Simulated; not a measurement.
# Cm2Cl6, r2SCAN: a self-consistent calculation at fixed positions

Program: an electronic-structure code (development build), plane waves with its own PAW datasets. The cell is strained, with displaced atoms. It was generated, and needn't be a real material.

## Input

Lengths are in Å, energies in eV and positions fractional. Keys for the starting density, mixing and convergence are left out.

```yaml
crystal:
  lattice:
    - [3.739124, 6.323643, -0.012509]
    - [-3.656203, 6.275769, -0.160312]
    - [0.08388, -0.056625, 4.022494]
  atoms:
    - { symbol: Cm, position: [0.333929, 0.3324, 0.251443] }
    - { symbol: Cm, position: [0.669856, 0.664733, 0.747548] }
    - { symbol: Cl, position: [0.386668, 0.910739, 0.268696] }
    - { symbol: Cl, position: [0.089571, 0.297443, 0.75586] }
    - { symbol: Cl, position: [0.711131, 0.381976, 0.260276] }
    - { symbol: Cl, position: [0.622803, 0.081088, 0.757848] }
    - { symbol: Cl, position: [0.905746, 0.696172, 0.255881] }
    - { symbol: Cl, position: [0.299172, 0.613745, 0.739279] }
kpoints:
  mp_grid: { grid: [3, 3, 5], shift: [0.0, 0.0, 0.5] }
magnetization:
  spin_polarized: false
scf:
  occupations: { method: fermi_dirac }
  lower_state_search: standard
hamiltonian:
  pseudopotentials: { kind: paw }
  xc: r2scan
basis:
  ecutwfc: 500
```

## Result

- Free energy: -38907.6332 eV per cell, -4863.4542 eV per atom (its zero depends on the PAW datasets)
- Energy extrapolated to zero smearing: -38907.3917 eV per cell
- Valence electrons: 78
- k-points at the start of the run: 23
- Spin: not polarised

Electrons near each atom are the smooth valence density's integral over a sphere (radii in Å: Cm 1.40, Cl 1.28). The spheres may overlap, only waves up to 11 Å⁻¹ are summed, and the values aren't ionic charges.

| Atom | Electrons |
|---|---|
| Cm 1 | 15.30 |
| Cm 2 | 15.32 |
| Cl 3 | 6.29 |
| Cl 4 | 6.29 |
| Cl 5 | 6.29 |
| Cl 6 | 6.28 |
| Cl 7 | 6.31 |
| Cl 8 | 6.29 |

Long-wave Fourier components of the smooth valence density, as its integral over the cell times exp(-iG·r), in electrons:

| h k l | d, Å | Re | Im |
|---|---|---|---|
| 1 0 0 | 6.413 | -16.9 | 0.70 |
| 0 1 0 | 6.335 | -17.5 | -0.07 |
| 1 1 0 | 6.297 | -17.8 | -0.47 |
| 0 0 1 | 4.019 | -1.27 | 0.02 |
| 1 -1 0 | 3.695 | 12.6 | 0.17 |
| 2 1 0 | 3.672 | 12.7 | -0.78 |
| 1 2 0 | 3.629 | 13.0 | 0.07 |
| 0 1 -1 | 3.472 | 12.5 | -0.72 |
| 1 0 1 | 3.438 | -11.3 | 0.47 |
| 1 1 -1 | 3.432 | -11.6 | 0.25 |
| 1 0 -1 | 3.373 | 12.2 | 0.10 |
| 1 1 1 | 3.345 | 10.9 | 0.70 |
| 0 1 1 | 3.320 | -11.4 | -0.61 |
| 2 0 0 | 3.207 | -13.1 | 0.71 |

This state isn't known to be the ground state.
